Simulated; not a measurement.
# Pt2As4, a composed functional: a self-consistent calculation at fixed positions

Program: an electronic-structure code (development build), plane waves with its own PAW datasets. The cell is a known structure type with other elements put in, at an estimated volume. It was generated, and needn't be a real material.

## Input

Lengths are in Å, energies in eV and positions fractional. Keys for the starting density, mixing and convergence are left out.

```yaml
crystal:
  lattice:
    - [5.402049, 0.0, 0.0]
    - [0.0, 6.170201, 0.0]
    - [0.0, 0.0, 2.991967]
  atoms:
    - { symbol: Pt, position: [0.0, 0.0, 0.0] }
    - { symbol: Pt, position: [0.5, 0.5, 0.5] }
    - { symbol: As, position: [0.17067, 0.36607, 0.0] }
    - { symbol: As, position: [0.82933, 0.63393, 0.0] }
    - { symbol: As, position: [0.67067, 0.13393, 0.5] }
    - { symbol: As, position: [0.32933, 0.86607, 0.5] }
kpoints:
  mp_grid: { grid: [4, 3, 6], shift: [0.0, 0.0, 0.5] }
magnetization:
  spin_polarized: false
scf:
  occupations: { method: fermi_dirac }
  lower_state_search: "off"
hamiltonian:
  pseudopotentials: { kind: paw }
  xc: { exchange: pbe, correlation: pbe }
basis:
  ecutwfc: 420
```

## Result

- Free energy: -44470.9481 eV per cell, -7411.8247 eV per atom (its zero depends on the PAW datasets)
- Energy extrapolated to zero smearing: -44470.9048 eV per cell
- Valence electrons: 96
- k-points at the start of the run: 18
- Spin: not polarised

Electrons near each atom are the smooth valence density's integral over a sphere (radii in Å: Pt 1.40, As 1.40). The spheres may overlap, only waves up to 11 Å⁻¹ are summed, and the values aren't ionic charges.

| Atom | Electrons |
|---|---|
| Pt 1 | 17.42 |
| Pt 2 | 17.42 |
| As 3 | 14.36 |
| As 4 | 14.36 |
| As 5 | 14.36 |
| As 6 | 14.36 |

Long-wave Fourier components of the smooth valence density, as its integral over the cell times exp(-iG·r), in electrons:

| h k l | d, Å | Re | Im |
|---|---|---|---|
| 1 1 0 | 4.064 | 12.0 | 0.00 |
| 1 -1 0 | 4.064 | 12.0 | 0.00 |
| 0 2 0 | 3.085 | 17.7 | 0.00 |
| 2 0 0 | 2.701 | -0.72 | 0.00 |
| 0 1 1 | 2.692 | -5.38 | 0.00 |
| 0 1 -1 | 2.692 | -5.38 | 0.00 |
| 1 2 0 | 2.679 | 32.3 | 0.00 |
| 1 -2 0 | 2.679 | -32.3 | 0.00 |
| 1 0 1 | 2.617 | 36.2 | 0.00 |
| 1 0 -1 | 2.617 | 36.2 | 0.00 |
| 2 1 0 | 2.474 | -21.8 | 0.00 |
| 2 -1 0 | 2.474 | 21.8 | 0.00 |
| 1 1 1 | 2.409 | -22.3 | 0.00 |
| 1 1 -1 | 2.409 | -22.3 | 0.00 |

This state isn't known to be the ground state.
